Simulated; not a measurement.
# Ag2Lu2O4, PBE: a self-consistent calculation at fixed positions

Program: an electronic-structure code (development build), plane waves with its own PAW datasets. The cell is a known structure type with other elements put in, then strained and with its atoms displaced. It was generated, and needn't be a real material.

## Input

Lengths are in Å, energies in eV and positions fractional. Keys for the starting density, mixing and convergence are left out.

```yaml
crystal:
  lattice:
    - [1.627032, 2.82938, 0.003014]
    - [-1.632943, 2.832792, 0.008149]
    - [-0.019674, 0.024693, 12.554006]
  atoms:
    - { symbol: Ag, position: [0.339333, 0.329904, 0.250775] }
    - { symbol: Ag, position: [0.660033, 0.670118, 0.749914] }
    - { symbol: Lu, position: [0.00666, 0.004766, 0.998163] }
    - { symbol: Lu, position: [0.993517, 0.003045, 0.501143] }
    - { symbol: O, position: [0.334108, 0.345085, 0.075208] }
    - { symbol: O, position: [0.692856, 0.649863, 0.583387] }
    - { symbol: O, position: [0.324281, 0.343964, 0.416419] }
    - { symbol: O, position: [0.670414, 0.681037, 0.915204] }
kpoints:
  mp_grid: { grid: [6, 6, 2], shift: [0.0, 0.0, 0.0] }
magnetization:
  spin_polarized: false
scf:
  occupations: { method: fermi_dirac }
  lower_state_search: "off"
hamiltonian:
  pseudopotentials: { kind: paw }
  xc: pbe
basis:
  ecutwfc: 420
```

## Result

- Free energy: -46922.8977 eV per cell, -5865.3622 eV per atom (its zero depends on the PAW datasets)
- Energy extrapolated to zero smearing: -46922.8977 eV per cell
- Valence electrons: 112
- k-points at the start of the run: 40
- Spin: not polarised

Electrons near each atom are the smooth valence density's integral over a sphere (radii in Å: Ag 1.40, Lu 1.40, O 0.95). The spheres may overlap, only waves up to 11 Å⁻¹ are summed, and the values aren't ionic charges.

| Atom | Electrons |
|---|---|
| Ag 1 | 18.02 |
| Ag 2 | 18.10 |
| Lu 3 | 23.54 |
| Lu 4 | 23.46 |
| O 5 | 5.79 |
| O 6 | 5.79 |
| O 7 | 5.78 |
| O 8 | 5.79 |

Long-wave Fourier components of the smooth valence density, as its integral over the cell times exp(-iG·r), in electrons:

| h k l | d, Å | Re | Im |
|---|---|---|---|
| 0 0 1 | 12.554 | 0.03 | 0.77 |
| 0 0 2 | 6.277 | 22.5 | 0.73 |
| 0 0 3 | 4.185 | 0.94 | 1.18 |
| 0 0 4 | 3.139 | 53.0 | -0.40 |
| 1 1 0 | 2.831 | 12.5 | -0.26 |
| 0 1 0 | 2.828 | 12.4 | -0.56 |
| 1 0 0 | 2.823 | 12.6 | 0.20 |
| 1 1 1 | 2.764 | 27.9 | -1.45 |
| 0 1 1 | 2.761 | -27.2 | 0.56 |
| 1 1 -1 | 2.759 | -27.8 | -0.99 |
| 0 1 -1 | 2.756 | 28.3 | -0.29 |
| 1 0 -1 | 2.754 | 26.7 | -1.96 |
| 1 0 1 | 2.753 | -28.1 | -1.11 |
| 1 1 2 | 2.584 | 37.6 | -0.54 |

This state isn't known to be the ground state.
